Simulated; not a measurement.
# LuFe2O8Sr2Ni2, PBE +U: a self-consistent calculation at fixed positions

Program: an electronic-structure code (development build), plane waves with its own PAW datasets. The cell is a stack of two films. It was generated, and needn't be a real material.

## Input

Lengths are in Å, energies in eV and positions fractional. Keys for the starting density, mixing and convergence are left out.

```yaml
crystal:
  lattice:
    - [8.700441, 0.050096, 0.107682]
    - [0.021635, 3.65954, 0.011155]
    - [0.093345, 0.02239, 7.498363]
  atoms:
    - { symbol: Lu, position: [0.084297, 0.564624, 0.055814], spin: 0.0 }
    - { symbol: Fe, position: [0.685534, 0.573065, 0.208559], spin: 4.0 }
    - { symbol: Fe, position: [0.391501, 0.092841, 0.262067], spin: 4.0 }
    - { symbol: O, position: [0.452009, 0.533617, 0.151312], spin: 0.0 }
    - { symbol: O, position: [0.659269, 0.104269, 0.336525], spin: 0.0 }
    - { symbol: O, position: [0.918389, 0.599711, 0.25833], spin: 0.0 }
    - { symbol: O, position: [0.17587, 0.027327, 0.200497], spin: 0.0 }
    - { symbol: Sr, position: [0.389918, 0.579472, 0.664894], spin: 0.0 }
    - { symbol: Sr, position: [0.757158, 0.130604, 0.838927], spin: 0.0 }
    - { symbol: Ni, position: [0.891879, 0.620392, 0.53348], spin: 2.0 }
    - { symbol: Ni, position: [0.14273, 0.100956, 0.482607], spin: 2.0 }
    - { symbol: O, position: [0.124317, 0.614304, 0.483577], spin: 0.0 }
    - { symbol: O, position: [0.91559, 0.112965, 0.535971], spin: 0.0 }
    - { symbol: O, position: [0.668716, 0.610115, 0.594291], spin: 0.0 }
    - { symbol: O, position: [0.461818, 0.109697, 0.920991], spin: 0.0 }
kpoints:
  mp_grid: { grid: [2, 5, 3], shift: [0.5, 0.5, 0.0] }
magnetization:
  spin_polarized: true
scf:
  occupations: { method: fermi_dirac, width: 0.0514 }
hamiltonian:
  pseudopotentials: { kind: paw }
  xc: pbe
  hubbard:
    projectors: all-electron-ortho-atomic
    sites: [{ species: Ni, l: d, u: 2.67, j: 0.6 }]
basis:
  ecutwfc: 420
```

## Result

- Free energy: -46993.8066 eV per cell, -3132.9204 eV per atom (its zero depends on the PAW datasets)
- Energy extrapolated to zero smearing: -46993.7686 eV per cell
- Valence electrons: 161
- k-points at the start of the run: 15
- Spin: collinear
- Total spin moment of the cell: about 10.3 μB

Electrons near each atom are the smooth valence density's integral over a sphere (radii in Å: Lu 1.40, Fe 1.40, O 0.95, Sr 1.40, Ni 1.38). The spheres may overlap, only waves up to 11 Å⁻¹ are summed, and the values aren't ionic charges. The spin moments are the program's own, from other spheres that don't overlap.

| Atom | Electrons | Spin moment, μB |
|---|---|---|
| Lu 1 | 22.93 | 0.01 |
| Fe 2 | 15.33 | 3.09 |
| Fe 3 | 15.44 | 3.23 |
| O 4 | 5.54 | 0.24 |
| O 5 | 5.46 | 0.25 |
| O 6 | 5.61 | 0.15 |
| O 7 | 5.66 | 0.15 |
| Sr 8 | 8.05 | -0.01 |
| Sr 9 | 8.07 | -0.01 |
| Ni 10 | 18.22 | 1.06 |
| Ni 11 | 18.13 | 1.20 |
| O 12 | 5.70 | 0.03 |
| O 13 | 5.68 | 0.10 |
| O 14 | 5.51 | -0.02 |
| O 15 | 5.42 | -0.15 |

Long-wave Fourier components of the smooth valence density, as its integral over the cell times exp(-iG·r), in electrons:

| h k l | d, Å | Re | Im |
|---|---|---|---|
| 1 0 0 | 8.698 | 19.8 | -3.47 |
| 0 0 1 | 7.497 | -18.4 | -35.2 |
| 1 0 1 | 5.749 | -23.1 | -3.65 |
| 1 0 -1 | 5.610 | -6.19 | -9.07 |
| 2 0 0 | 4.349 | 4.39 | -11.6 |
| 2 0 1 | 3.803 | -4.25 | -12.9 |
| 0 0 2 | 3.748 | 14.9 | -23.9 |
| 2 0 -1 | 3.722 | 22.7 | -11.8 |
| 0 1 0 | 3.659 | -18.0 | 6.08 |
| 1 0 2 | 3.474 | 44.4 | -23.2 |
| 1 0 -2 | 3.412 | 48.2 | -3.22 |
| 1 1 0 | 3.387 | -26.8 | -4.68 |
| 1 -1 0 | 3.359 | -3.67 | -31.0 |
| 0 1 1 | 3.296 | -12.6 | 3.24 |

A later search on this cell and these settings reached a state 1.5 meV per atom lower, so the state above isn't the ground state.
